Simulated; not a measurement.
# NaCoZr2F11, a composed functional: a self-consistent calculation at fixed positions

Program: an electronic-structure code (development build), plane waves with its own PAW datasets. The cell is strained, with displaced atoms. It was generated, and needn't be a real material.

## Input

Lengths are in Å, energies in eV and positions fractional. Keys for the starting density, mixing and convergence are left out.

```yaml
crystal:
  lattice:
    - [4.378687, 3.41389, -0.025866]
    - [4.365456, -3.396044, -0.083121]
    - [3.390677, -0.052452, -7.018315]
  atoms:
    - { symbol: Na, position: [0.983793, 0.018839, 0.006477] }
    - { symbol: Co, position: [0.987565, 0.992309, 0.504975] }
    - { symbol: Zr, position: [0.492779, 0.493166, 0.768053] }
    - { symbol: Zr, position: [0.532559, 0.477538, 0.224235] }
    - { symbol: F, position: [0.496858, 0.491861, 0.494069] }
    - { symbol: F, position: [0.301157, 0.658232, 0.018818] }
    - { symbol: F, position: [0.661108, 0.342785, 0.031274] }
    - { symbol: F, position: [0.23928, 0.239588, 0.333903] }
    - { symbol: F, position: [0.749298, 0.751504, 0.66108] }
    - { symbol: F, position: [0.244567, 0.258522, 0.896765] }
    - { symbol: F, position: [0.750754, 0.70537, 0.111778] }
    - { symbol: F, position: [0.22394, 0.75361, 0.716542] }
    - { symbol: F, position: [0.209543, 0.746888, 0.32048] }
    - { symbol: F, position: [0.743783, 0.194755, 0.31521] }
    - { symbol: F, position: [0.782649, 0.23993, 0.681377] }
kpoints:
  mp_grid: { grid: [4, 4, 3], shift: [0.5, 0.0, 0.5] }
magnetization:
  spin_polarized: false
scf:
  occupations: { method: fermi_dirac, width: 0.0164 }
  lower_state_search: "off"
hamiltonian:
  pseudopotentials: { kind: paw }
  xc: { exchange: { rpbe: 0.81, slater: 0.19 }, correlation: lda }
basis:
  ecutwfc: 420
```

## Result

- Free energy: -24022.8731 eV per cell, -1601.5249 eV per atom (its zero depends on the PAW datasets)
- Energy extrapolated to zero smearing: -24022.8663 eV per cell
- Valence electrons: 127
- k-points at the start of the run: 24
- Spin: not polarised

Electrons near each atom are the smooth valence density's integral over a sphere (radii in Å: Na 1.40, Co 1.39, Zr 1.40, F 0.96). The spheres may overlap, only waves up to 11 Å⁻¹ are summed, and the values aren't ionic charges.

| Atom | Electrons |
|---|---|
| Na 1 | 8.57 |
| Co 2 | 16.32 |
| Zr 3 | 10.76 |
| Zr 4 | 11.85 |
| F 5 | 6.81 |
| F 6 | 6.77 |
| F 7 | 6.93 |
| F 8 | 6.75 |
| F 9 | 6.78 |
| F 10 | 6.81 |
| F 11 | 6.89 |
| F 12 | 6.81 |
| F 13 | 6.72 |
| F 14 | 6.88 |
| F 15 | 6.78 |

Long-wave Fourier components of the smooth valence density, as its integral over the cell times exp(-iG·r), in electrons:

| h k l | d, Å | Re | Im |
|---|---|---|---|
| 0 0 1 | 6.975 | -4.46 | -2.24 |
| 1 0 0 | 5.165 | -2.33 | 2.47 |
| 0 1 0 | 5.109 | -7.52 | -1.86 |
| 0 1 1 | 4.891 | -17.3 | -0.29 |
| 1 0 1 | 4.856 | -9.40 | -0.56 |
| 1 1 1 | 4.337 | -9.87 | -4.23 |
| 1 1 0 | 3.913 | 53.3 | 5.27 |
| 1 0 -1 | 3.684 | -8.46 | -3.92 |
| 0 1 -1 | 3.629 | -7.27 | -1.48 |
| 1 1 2 | 3.489 | 6.52 | -3.01 |
| 0 0 2 | 3.487 | 4.47 | -3.51 |
| 1 -1 0 | 3.405 | 32.9 | -1.39 |
| 0 1 2 | 3.402 | 36.4 | 2.55 |
| 1 0 2 | 3.363 | 44.3 | 1.24 |

This state isn't known to be the ground state.
